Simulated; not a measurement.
# LiIrF6, r2SCAN: a self-consistent calculation at fixed positions

Program: an electronic-structure code (development build), plane waves with its own PAW datasets. The cell is a slab in vacuum. It was generated, and needn't be a real material.

## Input

Lengths are in Å, energies in eV and positions fractional. Keys for the starting density, mixing and convergence are left out.

```yaml
crystal:
  lattice:
    - [5.180698, 0.0, 0.0]
    - [-0.021244, 7.534978, 0.0]
    - [0.0, 0.0, 19.37461182]
  atoms:
    - { symbol: Li, position: [0.17494, 0.336792, 0.48121257] }
    - { symbol: Ir, position: [0.184387, 0.832948, 0.47330281] }
    - { symbol: F, position: [0.308383, 0.573368, 0.48313037] }
    - { symbol: F, position: [0.886422, 0.409039, 0.53995263] }
    - { symbol: F, position: [0.911037, 0.741554, 0.43871847] }
    - { symbol: F, position: [0.070698, 0.069202, 0.47893226] }
    - { symbol: F, position: [0.007417, 0.780758, 0.56128153] }
    - { symbol: F, position: [0.515851, 0.91151, 0.53072301] }
kpoints:
  mp_grid: { grid: [4, 3, 1], shift: [0.5, 0.0, 0.0] }
magnetization:
  spin_polarized: false
scf:
  occupations: { method: fermi_dirac, width: 0.0552 }
  lower_state_search: "off"
hamiltonian:
  pseudopotentials: { kind: paw }
  xc: r2scan
efield:
  axis: 3
  dipole_correction: true
basis:
  ecutwfc: 500
```

## Result

- Free energy: -17004.6194 eV per cell, -2125.5774 eV per atom (its zero depends on the PAW datasets)
- Energy extrapolated to zero smearing: -17004.5452 eV per cell
- Valence electrons: 62
- k-points at the start of the run: 6
- Spin: not polarised

Electrons near each atom are the smooth valence density's integral over a sphere (radii in Å: Li 1.40, Ir 1.40, F 0.96). The spheres may overlap, only waves up to 11 Å⁻¹ are summed, and the values aren't ionic charges.

| Atom | Electrons |
|---|---|
| Li 1 | 2.91 |
| Ir 2 | 16.45 |
| F 3 | 6.67 |
| F 4 | 6.52 |
| F 5 | 6.84 |
| F 6 | 6.73 |
| F 7 | 6.56 |
| F 8 | 6.57 |

Long-wave Fourier components of the smooth valence density, as the integral over the cell of the density times exp(-iG·r), in electrons:

| h k l | d, Å | Re | Im |
|---|---|---|---|
| 0 0 1 | 19.375 | -59.7 | -1.46 |
| 0 0 2 | 9.687 | 53.2 | 2.83 |
| 0 1 0 | 7.535 | 7.08 | 24.4 |
| 0 1 1 | 7.023 | -4.76 | -24.0 |
| 0 1 -1 | 7.023 | -9.02 | -22.1 |
| 0 0 3 | 6.458 | -43.5 | -4.04 |
| 0 1 2 | 5.948 | 2.34 | 21.1 |
| 0 1 -2 | 5.948 | 10.3 | 17.6 |
| 1 0 0 | 5.181 | 20.4 | -14.9 |
| 1 0 1 | 5.005 | -22.2 | 13.7 |
| 1 0 -1 | 5.005 | -16.2 | 16.1 |
| 0 1 3 | 4.904 | -0.10 | -16.4 |
| 0 1 -3 | 4.904 | -10.9 | -11.4 |
| 0 0 4 | 4.844 | 32.2 | 5.07 |

This state isn't known to be the ground state.
